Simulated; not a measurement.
# Cs2I2Ag2TeCl, a composed functional: a self-consistent calculation at fixed positions

Program: an electronic-structure code (development build), plane waves with its own PAW datasets. The cell is a crystal's, with a point defect. It was generated, and needn't be a real material.

## Input

Lengths are in Å, energies in eV and positions fractional. Keys for the starting density, mixing and convergence are left out.

```yaml
crystal:
  lattice:
    - [4.803529, 0.023494, -0.123518]
    - [2.363684, -7.616721, -0.150587]
    - [0.19529, -0.086646, -7.998775]
  atoms:
    - { symbol: Cs, position: [0.398976, 0.199353, 0.251611] }
    - { symbol: Cs, position: [0.570859, 0.816673, 0.766002] }
    - { symbol: I, position: [0.322921, 0.41182, 0.759052] }
    - { symbol: I, position: [0.683884, 0.587659, 0.26359] }
    - { symbol: Ag, position: [0.907829, 0.225318, 0.745219] }
    - { symbol: Ag, position: [0.138017, 0.74791, 0.240745] }
    - { symbol: Te, position: [0.953769, 0.990313, 0.500568] }
    - { symbol: Cl, position: [0.006573, 0.987549, 0.020419] }
kpoints:
  mp_grid: { grid: [4, 3, 3], shift: [0.0, 0.0, 0.5] }
magnetization:
  spin_polarized: false
scf:
  occupations: { method: cold, width: 0.0632 }
  lower_state_search: "off"
hamiltonian:
  pseudopotentials: { kind: paw }
  xc: { exchange: { pbe: 0.77, rpw86: 0.23 }, correlation: pbe }
basis:
  ecutwfc: 420
```

## Result

- Free energy: -49699.5283 eV per cell, -6212.4410 eV per atom (its zero depends on the PAW datasets)
- Energy extrapolated to zero smearing: -49699.5298 eV per cell
- Valence electrons: 113
- k-points at the start of the run: 19
- Spin: not polarised

Electrons near each atom are the smooth valence density's integral over a sphere (radii in Å: Cs 1.40, I 1.40, Ag 1.40, Te 1.40, Cl 1.28). The spheres may overlap, only waves up to 11 Å⁻¹ are summed, and the values aren't ionic charges.

| Atom | Electrons |
|---|---|
| Cs 1 | 6.71 |
| Cs 2 | 6.71 |
| I 3 | 15.10 |
| I 4 | 15.15 |
| Ag 5 | 17.99 |
| Ag 6 | 18.08 |
| Te 7 | 14.16 |
| Cl 8 | 6.23 |

Long-wave Fourier components of the smooth valence density, as its integral over the cell times exp(-iG·r), in electrons:

| h k l | d, Å | Re | Im |
|---|---|---|---|
| 0 0 1 | 7.989 | -7.65 | -0.74 |
| 0 1 0 | 7.627 | 2.30 | 1.28 |
| 0 1 1 | 5.581 | 29.2 | 3.34 |
| 0 1 -1 | 5.455 | -43.5 | -2.01 |
| 1 0 0 | 4.592 | 20.1 | -0.66 |
| 1 1 0 | 4.564 | 27.8 | 2.82 |
| 1 1 1 | 4.059 | -4.21 | -2.57 |
| 1 0 1 | 4.054 | -8.27 | -4.49 |
| 0 0 2 | 3.995 | -47.0 | 0.59 |
| 1 0 -1 | 3.912 | -4.68 | -7.10 |
| 1 1 -1 | 3.873 | -7.75 | -0.43 |
| 0 2 0 | 3.813 | -8.27 | -2.05 |
| 0 1 2 | 3.572 | 29.4 | -2.52 |
| 1 -1 0 | 3.509 | 18.6 | 5.52 |

This state isn't known to be the ground state.
